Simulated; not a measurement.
# Co2Ge2Ce2, r2SCAN: a self-consistent calculation at fixed positions

Program: an electronic-structure code (development build), plane waves with its own PAW datasets. The cell is a known structure type with other elements put in, at an estimated volume. It was generated, and needn't be a real material.

## Input

Lengths are in Å, energies in eV and positions fractional. Keys for the starting density, mixing and convergence are left out.

```yaml
crystal:
  lattice:
    - [4.14563643, 0.0, 0.0]
    - [0.0, 4.14563643, 0.0]
    - [0.0, 0.0, 6.85044148]
  atoms:
    - { symbol: Co, position: [0.0, 0.0, 0.0] }
    - { symbol: Co, position: [0.5, 0.5, 0.0] }
    - { symbol: Ge, position: [0.0, 0.5, 0.83] }
    - { symbol: Ge, position: [0.5, 0.0, 0.17] }
    - { symbol: Ce, position: [0.0, 0.5, 0.33] }
    - { symbol: Ce, position: [0.5, 0.0, 0.67] }
kpoints:
  mp_grid: { grid: [4, 4, 3], shift: [0.0, 0.0, 0.5] }
magnetization:
  spin_polarized: false
scf:
  occupations: { method: cold, width: 0.076 }
  lower_state_search: standard
hamiltonian:
  pseudopotentials: { kind: paw }
  xc: r2scan
basis:
  ecutwfc: 500
```

## Result

- Free energy: -32050.7651 eV per cell, -5341.7942 eV per atom (its zero depends on the PAW datasets)
- Energy extrapolated to zero smearing: -32050.7554 eV per cell
- Valence electrons: 86
- k-points at the start of the run: 12
- Spin: not polarised

Electrons near each atom are the smooth valence density's integral over a sphere (radii in Å: Co 1.39, Ge 1.40, Ce 1.40). The spheres may overlap, only waves up to 11 Å⁻¹ are summed, and the values aren't ionic charges.

| Atom | Electrons |
|---|---|
| Co 1 | 16.91 |
| Co 2 | 16.91 |
| Ge 3 | 13.29 |
| Ge 4 | 13.29 |
| Ce 5 | 9.37 |
| Ce 6 | 9.37 |

Long-wave Fourier components of the smooth valence density, as its integral over the cell times exp(-iG·r), in electrons:

| h k l | d, Å | Re | Im |
|---|---|---|---|
| 0 0 1 | 6.850 | 35.0 | 0.00 |
| 0 1 1 | 3.547 | 0.00 | -8.39 |
| 0 1 -1 | 3.547 | 0.00 | 8.39 |
| 1 0 1 | 3.547 | 0.00 | 8.39 |
| 1 0 -1 | 3.547 | 0.00 | -8.39 |
| 0 0 2 | 3.425 | 9.47 | 0.00 |
| 1 1 0 | 2.931 | -2.70 | 0.00 |
| 1 -1 0 | 2.931 | -2.70 | 0.00 |
| 1 1 1 | 2.695 | 18.6 | 0.00 |
| 1 1 -1 | 2.695 | 18.6 | 0.00 |
| 1 -1 1 | 2.695 | 18.6 | 0.00 |
| 1 -1 -1 | 2.695 | 18.6 | 0.00 |
| 0 1 2 | 2.640 | 0.00 | -21.0 |
| 0 1 -2 | 2.640 | 0.00 | 21.0 |

This state isn't known to be the ground state.
